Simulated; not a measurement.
# Sn3O4F3As, a composed functional: a self-consistent calculation at fixed positions

Program: an electronic-structure code (development build), plane waves with its own PAW datasets. The cell is a known structure type with other elements put in, then strained and with its atoms displaced. It was generated, and needn't be a real material.

## Input

Lengths are in Å, energies in eV and positions fractional. Keys for the starting density, mixing and convergence are left out.

```yaml
crystal:
  lattice:
    - [5.987369, 3.442022, 1.537256]
    - [-5.991455, 3.438956, 1.559488]
    - [-0.004698, -6.896461, 1.582286]
  atoms:
    - { symbol: Sn, position: [0.626349, 0.600593, 0.239394] }
    - { symbol: Sn, position: [0.28881, 0.64829, 0.632526] }
    - { symbol: Sn, position: [0.664999, 0.302381, 0.69509] }
    - { symbol: O, position: [0.18726, 0.163653, 0.992984] }
    - { symbol: O, position: [0.968567, 0.169885, 0.16915] }
    - { symbol: O, position: [0.225639, 0.003332, 0.205781] }
    - { symbol: F, position: [0.362595, 0.496511, 0.81681] }
    - { symbol: F, position: [0.81238, 0.358579, 0.49057] }
    - { symbol: F, position: [0.512255, 0.84295, 0.372367] }
    - { symbol: O, position: [0.617264, 0.618838, 0.624245] }
    - { symbol: As, position: [0.982949, 0.961042, 0.975467] }
kpoints:
  mp_grid: { grid: [4, 4, 4], shift: [0.5, 0.0, 0.0] }
magnetization:
  spin_polarized: false
scf:
  occupations: { method: fermi_dirac }
  lower_state_search: "off"
hamiltonian:
  pseudopotentials: { kind: paw }
  xc:
    exchange: { pbe: { weight: 1.0, kappa: 1.234, mu: 0.2263 } }
    correlation: pbe
basis:
  ecutwfc: 420
```

## Result

- Free energy: -27676.9165 eV per cell, -2516.0833 eV per atom (its zero depends on the PAW datasets)
- Energy extrapolated to zero smearing: -27676.9165 eV per cell
- Valence electrons: 102
- k-points at the start of the run: 32
- Spin: not polarised

Electrons near each atom are the smooth valence density's integral over a sphere (radii in Å: Sn 1.40, O 0.95, F 0.96, As 1.40). The spheres may overlap, only waves up to 11 Å⁻¹ are summed, and the values aren't ionic charges.

| Atom | Electrons |
|---|---|
| Sn 1 | 11.97 |
| Sn 2 | 12.05 |
| Sn 3 | 11.96 |
| O 4 | 6.24 |
| O 5 | 5.90 |
| O 6 | 5.95 |
| F 7 | 6.73 |
| F 8 | 6.68 |
| F 9 | 6.68 |
| O 10 | 5.80 |
| As 11 | 19.10 |

Long-wave Fourier components of the smooth valence density, as its integral over the cell times exp(-iG·r), in electrons:

| h k l | d, Å | Re | Im |
|---|---|---|---|
| 1 -1 0 | 5.989 | 18.1 | 4.35 |
| 1 0 -1 | 5.975 | 19.1 | -5.87 |
| 0 1 -1 | 5.972 | 18.9 | 8.62 |
| 0 0 1 | 4.273 | -0.45 | 3.70 |
| 0 1 0 | 4.264 | -6.05 | 1.91 |
| 1 0 0 | 4.254 | -6.79 | 3.36 |
| 1 -1 -1 | 3.485 | 29.2 | 5.70 |
| 1 -1 1 | 3.473 | 27.4 | -13.4 |
| 1 1 -1 | 3.457 | 26.8 | -10.7 |
| 2 -1 -1 | 3.456 | -4.04 | -21.4 |
| 1 -2 1 | 3.454 | 3.68 | 18.9 |
| 1 1 -2 | 3.446 | 2.08 | 19.8 |
| 1 0 -2 | 3.011 | 21.0 | -2.02 |
| 1 -2 0 | 3.008 | 18.1 | -12.6 |

This state isn't known to be the ground state.
